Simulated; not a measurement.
# NaRb3Be2F8Cl, PBE: a self-consistent calculation at fixed positions

Program: an electronic-structure code (development build), plane waves with its own PAW datasets. The cell is a crystal's, with a point defect. It was generated, and needn't be a real material.

## Input

Lengths are in Å, energies in eV and positions fractional. Keys for the starting density, mixing and convergence are left out.

```yaml
crystal:
  lattice:
    - [6.007787, -0.067613, -0.100342]
    - [-3.062448, 5.253217, -0.021171]
    - [-0.130609, -0.107227, 7.696375]
  atoms:
    - { symbol: Na, position: [0.016405, 0.013716, 0.991807] }
    - { symbol: Rb, position: [0.991698, 0.993916, 0.504406] }
    - { symbol: Rb, position: [0.349774, 0.675453, 0.15222] }
    - { symbol: Rb, position: [0.660359, 0.32693, 0.854242] }
    - { symbol: Be, position: [0.349504, 0.669182, 0.754318] }
    - { symbol: Be, position: [0.693268, 0.336231, 0.262259] }
    - { symbol: F, position: [0.332686, 0.65657, 0.55678] }
    - { symbol: F, position: [0.653129, 0.297266, 0.457846] }
    - { symbol: F, position: [0.192139, 0.829385, 0.838568] }
    - { symbol: F, position: [0.190452, 0.3684, 0.838481] }
    - { symbol: F, position: [0.609579, 0.814761, 0.826052] }
    - { symbol: F, position: [0.823877, 0.195631, 0.158973] }
    - { symbol: F, position: [0.358299, 0.174299, 0.182228] }
    - { symbol: F, position: [0.8052, 0.616157, 0.175512] }
    - { symbol: Cl, position: [0.980774, 0.519621, 0.476046] }
kpoints:
  mp_grid: { grid: [4, 4, 3], shift: [0.5, 0.0, 0.5] }
magnetization:
  spin_polarized: false
scf:
  occupations: { method: fermi_dirac }
  lower_state_search: "off"
hamiltonian:
  pseudopotentials: { kind: paw }
  xc: pbe
basis:
  ecutwfc: 420
```

## Result

- Free energy: -19034.3057 eV per cell, -1268.9537 eV per atom (its zero depends on the PAW datasets)
- Energy extrapolated to zero smearing: -19034.2439 eV per cell
- Valence electrons: 103
- k-points at the start of the run: 24
- Spin: not polarised

Electrons near each atom are the smooth valence density's integral over a sphere (radii in Å: Na 1.40, Rb 1.40, Be 1.31, F 0.96, Cl 1.28). The spheres may overlap, only waves up to 11 Å⁻¹ are summed, and the values aren't ionic charges.

| Atom | Electrons |
|---|---|
| Na 1 | 8.40 |
| Rb 2 | 7.47 |
| Rb 3 | 7.48 |
| Rb 4 | 7.47 |
| Be 5 | 5.27 |
| Be 6 | 4.47 |
| F 7 | 6.80 |
| F 8 | 6.86 |
| F 9 | 6.71 |
| F 10 | 6.73 |
| F 11 | 6.81 |
| F 12 | 6.74 |
| F 13 | 6.71 |
| F 14 | 6.74 |
| Cl 15 | 6.76 |

Long-wave Fourier components of the smooth valence density, as its integral over the cell times exp(-iG·r), in electrons:

| h k l | d, Å | Re | Im |
|---|---|---|---|
| 0 0 1 | 7.691 | 10.6 | -0.33 |
| 1 -1 0 | 5.257 | -4.50 | -0.58 |
| 0 1 0 | 5.217 | -2.24 | -1.11 |
| 1 0 0 | 5.153 | 5.27 | -1.02 |
| 0 1 -1 | 4.375 | 17.7 | -2.79 |
| 1 -1 -1 | 4.372 | 18.7 | 0.12 |
| 1 0 -1 | 4.369 | -9.15 | -0.61 |
| 1 -1 1 | 4.309 | -0.21 | 2.11 |
| 0 1 1 | 4.262 | 0.32 | 0.29 |
| 1 0 1 | 4.198 | 9.26 | -3.34 |
| 0 0 2 | 3.845 | 2.89 | 2.01 |
| 1 0 -2 | 3.148 | 13.0 | -0.19 |
| 0 1 -2 | 3.138 | 2.18 | -2.38 |
| 1 -1 -2 | 3.127 | -0.53 | 0.74 |

This state isn't known to be the ground state.
